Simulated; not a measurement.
# Tm2Cs2Se6Zn2, PBE: a self-consistent calculation at fixed positions

Program: an electronic-structure code (development build), plane waves with its own PAW datasets. The cell is a slab in vacuum. It was generated, and needn't be a real material.

## Input

Lengths are in Å, energies in eV and positions fractional. Keys for the starting density, mixing and convergence are left out.

```yaml
crystal:
  lattice:
    - [4.14027, 0.0, 0.0]
    - [-0.137275, -11.050873, 0.0]
    - [0.0, 0.0, 20.540852]
  atoms:
    - { symbol: Tm, position: [0.174087, 0.995059, 0.143936] }
    - { symbol: Tm, position: [0.177696, 0.489015, 0.128932] }
    - { symbol: Cs, position: [0.259317, 0.740616, 0.340606] }
    - { symbol: Cs, position: [0.698911, 0.227237, 0.325953] }
    - { symbol: Se, position: [0.69378, 0.950125, 0.240309] }
    - { symbol: Se, position: [0.662486, 0.443842, 0.058079] }
    - { symbol: Se, position: [0.651524, 0.084671, 0.052274] }
    - { symbol: Se, position: [0.673511, 0.539065, 0.219654] }
    - { symbol: Se, position: [0.163198, 0.741217, 0.094986] }
    - { symbol: Se, position: [0.239532, 0.22552, 0.183412] }
    - { symbol: Zn, position: [0.662308, 0.732486, 0.175599] }
    - { symbol: Zn, position: [0.725805, 0.251818, 0.11722] }
kpoints:
  mp_grid: { grid: [4, 2, 1], shift: [0.0, 0.0, 0.0] }
magnetization:
  spin_polarized: false
scf:
  occupations: { method: fermi_dirac }
  lower_state_search: "off"
hamiltonian:
  pseudopotentials: { kind: paw }
  xc: pbe
basis:
  ecutwfc: 420
```

## Result

- Free energy: -76628.6419 eV per cell, -6385.7202 eV per atom (its zero depends on the PAW datasets)
- Energy extrapolated to zero smearing: -76628.2076 eV per cell
- Valence electrons: 184
- k-points at the start of the run: 6
- Spin: not polarised

Electrons near each atom are the smooth valence density's integral over a sphere (radii in Å: Tm 1.40, Cs 1.40, Se 1.40, Zn 1.40). The spheres may overlap, only waves up to 11 Å⁻¹ are summed, and the values aren't ionic charges.

| Atom | Electrons |
|---|---|
| Tm 1 | 20.81 |
| Tm 2 | 20.99 |
| Cs 3 | 6.68 |
| Cs 4 | 6.68 |
| Se 5 | 15.01 |
| Se 6 | 15.16 |
| Se 7 | 14.99 |
| Se 8 | 15.09 |
| Se 9 | 14.97 |
| Se 10 | 15.16 |
| Zn 11 | 11.20 |
| Zn 12 | 11.49 |

Long-wave Fourier components of the smooth valence density, as its integral over the cell times exp(-iG·r), in electrons:

| h k l | d, Å | Re | Im |
|---|---|---|---|
| 0 0 1 | 20.541 | 89.0 | -134 |
| 0 1 0 | 11.051 | -0.60 | -5.35 |
| 0 0 2 | 10.270 | -30.8 | -104 |
| 0 1 1 | 9.732 | -4.67 | -11.0 |
| 0 1 -1 | 9.732 | -5.47 | -7.94 |
| 0 1 2 | 7.523 | -13.4 | -2.74 |
| 0 1 -2 | 7.523 | 0.60 | -15.5 |
| 0 0 3 | 6.847 | -51.2 | -37.0 |
| 0 1 3 | 5.820 | -6.08 | 7.57 |
| 0 1 -3 | 5.820 | 11.1 | -11.8 |
| 0 2 0 | 5.525 | 21.0 | -7.96 |
| 0 2 1 | 5.336 | 16.9 | -17.0 |
| 0 2 -1 | 5.336 | 26.5 | 9.08 |
| 0 0 4 | 5.135 | -38.5 | -1.34 |

This state isn't known to be the ground state.
